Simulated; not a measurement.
# NiCa2O2, PBE with spin-orbit coupling: a self-consistent calculation at fixed positions

Program: an electronic-structure code (development build), plane waves with its own PAW datasets. The cell is a known structure type with other elements put in, then strained and with its atoms displaced. It was generated, and needn't be a real material.

## Input

Lengths are in Å, energies in eV and positions fractional. Keys for the starting density, mixing and convergence are left out.

```yaml
crystal:
  lattice:
    - [0.050058, 3.297892, 0.077549]
    - [4.385585, 0.067423, -0.115389]
    - [2.356948, 1.55672, -5.398097]
  atoms:
    - { symbol: Ni, position: [0.994792, 0.515822, 0.985755], spin: 2, spin_axis: [0.38686, 0.25552, -0.88603] }
    - { symbol: Ca, position: [0.319484, 0.802913, 0.397825] }
    - { symbol: Ca, position: [0.736988, 0.254322, 0.562271] }
    - { symbol: O, position: [0.341047, 0.335638, 0.293076] }
    - { symbol: O, position: [0.596779, 0.63289, 0.70477] }
kpoints:
  mp_grid: { grid: [6, 5, 4], shift: [0.0, 0.5, 0.5] }
magnetization:
  noncollinear: true
  spin_orbit: true
scf:
  occupations: { method: fermi_dirac }
hamiltonian:
  pseudopotentials: { kind: paw_fr }
  xc: pbe
basis:
  ecutwfc: 420
```

## Result

- Free energy: -10609.6449 eV per cell, -2121.9290 eV per atom (its zero depends on the PAW datasets)
- Energy extrapolated to zero smearing: -10609.5928 eV per cell
- Valence electrons: 50
- k-points at the start of the run: 120
- Spin: spinor wavefunctions
- Total spin moment of the cell: about (0.0, 0.2, -0.7) μB

Electrons near each atom are the smooth valence density's integral over a sphere (radii in Å: Ni 1.38, Ca 1.40, O 0.95). The spheres may overlap, only waves up to 11 Å⁻¹ are summed, and the values aren't ionic charges. The spin moments are the program's own, under a smooth weight round each atom that overlaps its neighbours', so an atom can show some of a neighbour's spin and they needn't add up to the total.

| Atom | Electrons | Spin moment (x, y, z), μB |
|---|---|---|
| Ni 1 | 17.13 | 0.04, 0.24, -0.71 |
| Ca 2 | 8.91 | 0.00, 0.00, 0.01 |
| Ca 3 | 8.91 | 0.00, 0.00, 0.01 |
| O 4 | 5.68 | 0.00, 0.01, -0.04 |
| O 5 | 5.65 | 0.00, 0.02, -0.05 |

Long-wave Fourier components of the smooth valence density, as its integral over the cell times exp(-iG·r), in electrons:

| h k l | d, Å | Re | Im |
|---|---|---|---|
| 0 0 1 | 5.369 | -0.52 | -0.31 |
| 0 1 1 | 4.133 | -16.6 | -0.79 |
| 0 1 0 | 3.982 | -19.1 | 0.53 |
| 1 0 0 | 3.192 | 4.61 | -0.26 |
| 1 0 1 | 3.107 | 6.30 | 0.91 |
| 0 1 2 | 2.847 | -13.3 | -0.71 |
| 0 1 -1 | 2.702 | -10.8 | 5.07 |
| 0 0 2 | 2.684 | 10.8 | 3.54 |
| 1 1 1 | 2.674 | -14.8 | 4.53 |
| 1 -1 0 | 2.592 | -14.3 | -0.93 |
| 1 0 -1 | 2.484 | 25.6 | -1.35 |
| 1 -1 -1 | 2.401 | -5.78 | -1.52 |
| 1 1 0 | 2.400 | -5.34 | -2.50 |
| 1 1 2 | 2.388 | -7.33 | -3.04 |

This state isn't known to be the ground state.
